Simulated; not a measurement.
# Eu4O2Sb2, PBE: a self-consistent calculation at fixed positions

Program: an electronic-structure code (development build), plane waves with its own PAW datasets. The cell is a known structure type with other elements put in, at an estimated volume. It was generated, and needn't be a real material.

## Input

Lengths are in Å, energies in eV and positions fractional. Keys for the starting density, mixing and convergence are left out.

```yaml
crystal:
  lattice:
    - [4.91865155, 3.90571097, 0.0]
    - [4.91865155, -3.90571097, 0.0]
    - [0.0, 0.0, -5.91745784]
  atoms:
    - { symbol: Eu, position: [0.6822, 0.9744, 0.76] }
    - { symbol: Eu, position: [0.3178, 0.0256, 0.26] }
    - { symbol: Eu, position: [0.9744, 0.6822, 0.24] }
    - { symbol: Eu, position: [0.0256, 0.3178, 0.74] }
    - { symbol: O, position: [0.5023, 0.5023, 0.0] }
    - { symbol: O, position: [0.4977, 0.4977, 0.5] }
    - { symbol: Sb, position: [0.237, 0.763, 0.75] }
    - { symbol: Sb, position: [0.763, 0.237, 0.25] }
kpoints:
  mp_grid: { grid: [3, 3, 3], shift: [0.0, 0.0, 0.0] }
magnetization:
  spin_polarized: true
scf:
  occupations: { method: fermi_dirac }
hamiltonian:
  pseudopotentials: { kind: paw }
  xc: pbe
basis:
  ecutwfc: 420
```

## Result

- Free energy: -49169.4458 eV per cell, -6146.1807 eV per atom (its zero depends on the PAW datasets)
- Energy extrapolated to zero smearing: -49169.3466 eV per cell
- Valence electrons: 110
- k-points at the start of the run: 8
- Spin: collinear
- Total spin moment of the cell: about 29.0 μB

Electrons near each atom are the smooth valence density's integral over a sphere (radii in Å: Eu 1.40, O 0.95, Sb 1.40). The spheres may overlap, only waves up to 11 Å⁻¹ are summed, and the values aren't ionic charges. The spin moments are the program's own, from other spheres that don't overlap.

| Atom | Electrons | Spin moment, μB |
|---|---|---|
| Eu 1 | 14.80 | 6.98 |
| Eu 2 | 14.80 | 6.98 |
| Eu 3 | 14.80 | 6.98 |
| Eu 4 | 14.80 | 6.98 |
| O 5 | 5.34 | -0.06 |
| O 6 | 5.34 | -0.06 |
| Sb 7 | 13.02 | -0.05 |
| Sb 8 | 13.02 | -0.05 |

Long-wave Fourier components of the smooth valence density, as its integral over the cell times exp(-iG·r), in electrons:

| h k l | d, Å | Re | Im |
|---|---|---|---|
| 0 1 0 | 6.117 | 7.24 | 0.00 |
| 1 0 0 | 6.117 | 7.24 | 0.00 |
| 1 1 0 | 4.919 | 5.90 | 0.00 |
| 0 1 1 | 4.253 | -3.93 | 1.83 |
| 0 1 -1 | 4.253 | 3.93 | 1.83 |
| 1 0 1 | 4.253 | 3.93 | 1.83 |
| 1 0 -1 | 4.253 | -3.93 | 1.83 |
| 1 -1 0 | 3.906 | -23.1 | 0.00 |
| 1 1 1 | 3.783 | 0.00 | 2.14 |
| 1 1 -1 | 3.783 | 0.00 | 2.14 |
| 1 -1 1 | 3.260 | -36.7 | 0.00 |
| 1 -1 -1 | 3.260 | 36.7 | 0.00 |
| 0 2 0 | 3.059 | -2.59 | 0.00 |
| 2 0 0 | 3.059 | -2.59 | 0.00 |

This state isn't known to be the ground state.
